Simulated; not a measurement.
# W4Pd4O2, a composed functional: a self-consistent calculation at fixed positions

Program: an electronic-structure code (development build), plane waves with its own PAW datasets. The cell is a known structure type with other elements put in, at an estimated volume. It was generated, and needn't be a real material.

## Input

Lengths are in Å, energies in eV and positions fractional. Keys for the starting density, mixing and convergence are left out.

```yaml
crystal:
  lattice:
    - [0.0, 0.0, 4.891587]
    - [5.599851, 0.0, 0.0]
    - [2.799925, 4.893627, -2.445794]
  atoms:
    - { symbol: W, position: [0.84922, 0.29914, 0.69844] }
    - { symbol: W, position: [0.15078, 0.70086, 0.30156] }
    - { symbol: W, position: [0.65078, 0.99758, 0.30156] }
    - { symbol: W, position: [0.34922, 0.00242, 0.69844] }
    - { symbol: Pd, position: [0.59013, 0.58214, 0.18026] }
    - { symbol: Pd, position: [0.40987, 0.41786, 0.81974] }
    - { symbol: Pd, position: [0.90987, 0.7624, 0.81974] }
    - { symbol: Pd, position: [0.09013, 0.2376, 0.18026] }
    - { symbol: O, position: [0.25, 0.5, 0.0] }
    - { symbol: O, position: [0.75, 0.5, 0.0] }
kpoints:
  mp_grid: { grid: [4, 4, 4], shift: [0.0, 0.0, 0.0] }
magnetization:
  spin_polarized: false
scf:
  occupations: { method: fermi_dirac }
  lower_state_search: "off"
hamiltonian:
  pseudopotentials: { kind: paw }
  xc: { exchange: { rpw86: 0.33, pbe: 0.67 }, correlation: pbe }
basis:
  ecutwfc: 420
```

## Result

- Free energy: -70702.7095 eV per cell, -7070.2710 eV per atom (its zero depends on the PAW datasets)
- Energy extrapolated to zero smearing: -70702.5837 eV per cell
- Valence electrons: 140
- k-points at the start of the run: 18
- Spin: not polarised

Electrons near each atom are the smooth valence density's integral over a sphere (radii in Å: W 1.40, Pd 1.40, O 0.95). The spheres may overlap, only waves up to 11 Å⁻¹ are summed, and the values aren't ionic charges.

| Atom | Electrons |
|---|---|
| W 1 | 12.34 |
| W 2 | 12.34 |
| W 3 | 12.34 |
| W 4 | 12.34 |
| Pd 5 | 18.74 |
| Pd 6 | 18.74 |
| Pd 7 | 18.74 |
| Pd 8 | 18.74 |
| O 9 | 6.28 |
| O 10 | 6.28 |

Long-wave Fourier components of the smooth valence density, as its integral over the cell times exp(-iG·r), in electrons:

| h k l | d, Å | Re | Im |
|---|---|---|---|
| 0 0 1 | 4.894 | 22.2 | 0.00 |
| 0 1 0 | 4.861 | -19.2 | 0.00 |
| 0 1 1 | 4.861 | -19.2 | 0.00 |
| 1 1 1 | 2.943 | -15.0 | 0.00 |
| 1 1 -1 | 2.943 | 15.0 | 0.00 |
| 1 -1 0 | 2.943 | 15.0 | 0.00 |
| 1 -1 -2 | 2.943 | -15.0 | 0.00 |
| 0 1 2 | 2.819 | -21.1 | 0.00 |
| 0 1 -1 | 2.819 | -21.1 | 0.00 |
| 0 2 1 | 2.800 | -23.9 | 0.00 |
| 0 0 2 | 2.447 | -34.6 | 0.00 |
| 2 0 -1 | 2.446 | 52.5 | 0.00 |
| 0 2 0 | 2.430 | 0.27 | 0.00 |
| 0 2 2 | 2.430 | 0.27 | 0.00 |

This state isn't known to be the ground state.
